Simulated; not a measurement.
# F6CrHg, r2SCAN: a self-consistent calculation at fixed positions

Program: an electronic-structure code (development build), plane waves with its own PAW datasets. The cell is disordered. It was generated, and needn't be a real material.

## Input

Lengths are in Å, energies in eV and positions fractional. Keys for the starting density, mixing and convergence are left out.

```yaml
crystal:
  lattice:
    - [5.289569, 1.487141, -0.021255]
    - [-0.055103, 4.646348, -1.232059]
    - [1.093919, 0.934847, 4.288919]
  atoms:
    - { symbol: F, position: [0.187919, 0.303154, 0.512981] }
    - { symbol: F, position: [0.917913, 0.771001, 0.772515] }
    - { symbol: F, position: [0.694901, 0.570357, 0.322624] }
    - { symbol: F, position: [0.302246, 0.712999, 0.552916] }
    - { symbol: F, position: [0.850703, 0.390696, 0.86514] }
    - { symbol: F, position: [0.45293, 0.673814, 0.071342] }
    - { symbol: Cr, position: [0.451538, 0.167852, 0.909507] }
    - { symbol: Hg, position: [0.922717, 0.023419, 0.281153] }
kpoints:
  mp_grid: { grid: [4, 4, 4], shift: [0.5, 0.0, 0.0] }
magnetization:
  spin_polarized: false
scf:
  occupations: { method: fermi_dirac }
  lower_state_search: "off"
hamiltonian:
  pseudopotentials: { kind: paw }
  xc: r2scan
basis:
  ecutwfc: 500
```

## Result

- Free energy: -22051.1337 eV per cell, -2756.3917 eV per atom (its zero depends on the PAW datasets)
- Energy extrapolated to zero smearing: -22051.0116 eV per cell
- Valence electrons: 76
- k-points at the start of the run: 32
- Spin: not polarised

Electrons near each atom are the smooth valence density's integral over a sphere (radii in Å: F 0.96, Cr 1.40, Hg 1.40). The spheres may overlap, only waves up to 11 Å⁻¹ are summed, and the values aren't ionic charges.

| Atom | Electrons |
|---|---|
| F 1 | 6.56 |
| F 2 | 6.53 |
| F 3 | 6.51 |
| F 4 | 6.47 |
| F 5 | 6.52 |
| F 6 | 6.57 |
| Cr 7 | 12.22 |
| Hg 8 | 18.17 |

Long-wave Fourier components of the smooth valence density, as its integral over the cell times exp(-iG·r), in electrons:

| h k l | d, Å | Re | Im |
|---|---|---|---|
| 1 0 0 | 5.061 | 5.04 | 4.72 |
| 0 1 0 | 4.615 | 5.03 | -1.27 |
| 0 0 1 | 4.301 | 1.88 | -4.21 |
| 1 1 0 | 4.006 | 8.13 | 0.30 |
| 1 0 1 | 3.925 | -4.22 | 0.16 |
| 0 1 -1 | 3.367 | -1.03 | 3.25 |
| 1 1 1 | 3.147 | -10.8 | -16.0 |
| 1 -1 0 | 3.020 | 10.5 | 0.78 |
| 0 1 1 | 2.965 | 4.21 | -11.3 |
| 1 0 -1 | 2.872 | -17.7 | 10.7 |
| 1 -1 1 | 2.854 | 7.49 | -25.9 |
| 1 1 -1 | 2.755 | 2.59 | 16.9 |
| 2 0 1 | 2.550 | 12.7 | 9.59 |
| 2 1 0 | 2.534 | 11.2 | 8.23 |

This state isn't known to be the ground state.
